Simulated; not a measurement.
# Cs2Cl6Re, PBE: a self-consistent calculation at fixed positions

Program: an electronic-structure code (development build), plane waves with its own PAW datasets. The cell matches entry 1539495 of the Crystallography Open Database, at 1.017 times its volume per atom.

## Input

Lengths are in Å, energies in eV and positions fractional. Keys for the starting density, mixing and convergence are left out.

```yaml
crystal:
  lattice:
    - [0.0, 5.157031, 5.157031]
    - [5.157031, 0.0, 5.157031]
    - [5.157031, 5.157031, 0.0]
  atoms:
    - { symbol: Cs, position: [0.25, 0.25, 0.25] }
    - { symbol: Cs, position: [0.75, 0.75, 0.75] }
    - { symbol: Cl, position: [0.7698, 0.2302, 0.2302] }
    - { symbol: Cl, position: [0.2302, 0.7698, 0.2302] }
    - { symbol: Cl, position: [0.2302, 0.7698, 0.7698] }
    - { symbol: Cl, position: [0.7698, 0.2302, 0.7698] }
    - { symbol: Cl, position: [0.2302, 0.2302, 0.7698] }
    - { symbol: Cl, position: [0.7698, 0.7698, 0.2302] }
    - { symbol: Re, position: [0.0, 0.0, 0.0] }
kpoints:
  mp_grid: { grid: [3, 3, 3], shift: [0.0, 0.0, 0.0] }
magnetization:
  spin_polarized: false
scf:
  occupations: { method: fermi_dirac, width: 0.0775 }
  lower_state_search: "off"
hamiltonian:
  pseudopotentials: { kind: paw }
  xc: pbe
total_charge: -2
basis:
  ecutwfc: 420
```

## Result

- Free energy: -28686.7292 eV per cell, -3187.4144 eV per atom (its zero depends on the PAW datasets)
- Energy extrapolated to zero smearing: -28686.6444 eV per cell
- Valence electrons: 77
- k-points at the start of the run: 4
- Spin: not polarised

Electrons near each atom are the smooth valence density's integral over a sphere (radii in Å: Cs 1.40, Cl 1.28, Re 1.40). The spheres may overlap, only waves up to 11 Å⁻¹ are summed, and the values aren't ionic charges.

| Atom | Electrons |
|---|---|
| Cs 1 | 6.73 |
| Cs 2 | 6.73 |
| Cl 3 | 6.34 |
| Cl 4 | 6.34 |
| Cl 5 | 6.34 |
| Cl 6 | 6.34 |
| Cl 7 | 6.34 |
| Cl 8 | 6.34 |
| Re 9 | 13.97 |

Long-wave Fourier components of the smooth valence density, as its integral over the cell times exp(-iG·r), in electrons:

| h k l | d, Å | Re | Im |
|---|---|---|---|
| 0 0 1 | 5.955 | 17.1 | 0.00 |
| 0 1 0 | 5.955 | 17.1 | 0.00 |
| 1 0 0 | 5.955 | 17.1 | 0.00 |
| 1 1 1 | 5.955 | 17.1 | 0.00 |
| 0 1 1 | 5.157 | 11.9 | 0.00 |
| 1 0 1 | 5.157 | 11.9 | 0.00 |
| 1 1 0 | 5.157 | 11.9 | 0.00 |
| 0 1 -1 | 3.647 | 9.69 | 0.00 |
| 1 0 -1 | 3.647 | 9.69 | 0.00 |
| 1 1 2 | 3.647 | 9.69 | 0.00 |
| 1 2 1 | 3.647 | 9.69 | 0.00 |
| 1 -1 0 | 3.647 | 9.69 | 0.00 |
| 2 1 1 | 3.647 | 9.69 | 0.00 |
| 0 1 2 | 3.110 | 7.74 | 0.00 |

This state isn't known to be the ground state.
